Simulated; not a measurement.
# I2O4Sr2Bi2, r2SCAN: a self-consistent calculation at fixed positions

Program: an electronic-structure code (development build), plane waves with its own PAW datasets. The cell is strained, with displaced atoms. It was generated, and needn't be a real material.

## Input

Lengths are in Å, energies in eV and positions fractional. Keys for the starting density, mixing and convergence are left out.

```yaml
crystal:
  lattice:
    - [5.85096, -0.014279, 0.009702]
    - [2.941935, -6.811352, 0.010973]
    - [-0.009478, 0.005189, -5.715562]
  atoms:
    - { symbol: I, position: [0.742866, 0.509596, 0.749516] }
    - { symbol: I, position: [0.258804, 0.483431, 0.252642] }
    - { symbol: O, position: [0.249341, 0.99877, 0.002702] }
    - { symbol: O, position: [0.756334, 0.996134, 0.503139] }
    - { symbol: O, position: [0.758183, 0.996447, 0.00626] }
    - { symbol: O, position: [0.249168, 0.992764, 0.501939] }
    - { symbol: Sr, position: [0.411115, 0.188871, 0.750029] }
    - { symbol: Sr, position: [0.598275, 0.808151, 0.256414] }
    - { symbol: Bi, position: [0.073119, 0.851919, 0.742382] }
    - { symbol: Bi, position: [0.920909, 0.145827, 0.243573] }
kpoints:
  mp_grid: { grid: [4, 3, 3], shift: [0.5, 0.0, 0.0] }
magnetization:
  spin_polarized: false
scf:
  occupations: { method: methfessel_paxton, width: 0.0507 }
  lower_state_search: "off"
hamiltonian:
  pseudopotentials: { kind: paw }
  xc: r2scan
basis:
  ecutwfc: 500
```

## Result

- Free energy: -49272.2286 eV per cell, -4927.2229 eV per atom (its zero depends on the PAW datasets)
- Energy extrapolated to zero smearing: -49272.2286 eV per cell
- Valence electrons: 108
- k-points at the start of the run: 18
- Spin: not polarised

Electrons near each atom are the smooth valence density's integral over a sphere (radii in Å: I 1.40, O 0.95, Sr 1.40, Bi 1.40). The spheres may overlap, only waves up to 11 Å⁻¹ are summed, and the values aren't ionic charges.

| Atom | Electrons |
|---|---|
| I 1 | 15.16 |
| I 2 | 15.16 |
| O 3 | 5.67 |
| O 4 | 5.71 |
| O 5 | 5.70 |
| O 6 | 5.69 |
| Sr 7 | 8.10 |
| Sr 8 | 8.12 |
| Bi 9 | 12.71 |
| Bi 10 | 12.69 |

Long-wave Fourier components of the smooth valence density, as its integral over the cell times exp(-iG·r), in electrons:

| h k l | d, Å | Re | Im |
|---|---|---|---|
| 0 1 0 | 6.804 | 14.3 | 0.09 |
| 0 0 1 | 5.715 | -0.68 | -0.14 |
| 1 1 0 | 5.385 | 8.62 | 0.75 |
| 1 0 0 | 5.366 | 7.56 | 0.72 |
| 0 1 -1 | 4.380 | 6.95 | -0.98 |
| 0 1 1 | 4.372 | -6.69 | -1.36 |
| 1 1 -1 | 3.927 | -9.30 | -0.74 |
| 1 0 -1 | 3.917 | 8.96 | 0.31 |
| 1 1 1 | 3.912 | 9.32 | -0.08 |
| 1 0 1 | 3.907 | -8.56 | 0.49 |
| 1 2 0 | 3.593 | 9.29 | 0.20 |
| 1 -1 0 | 3.576 | 8.76 | -0.17 |
| 0 2 0 | 3.402 | 28.9 | 1.74 |
| 1 2 -1 | 3.047 | 44.9 | 0.84 |

This state isn't known to be the ground state.
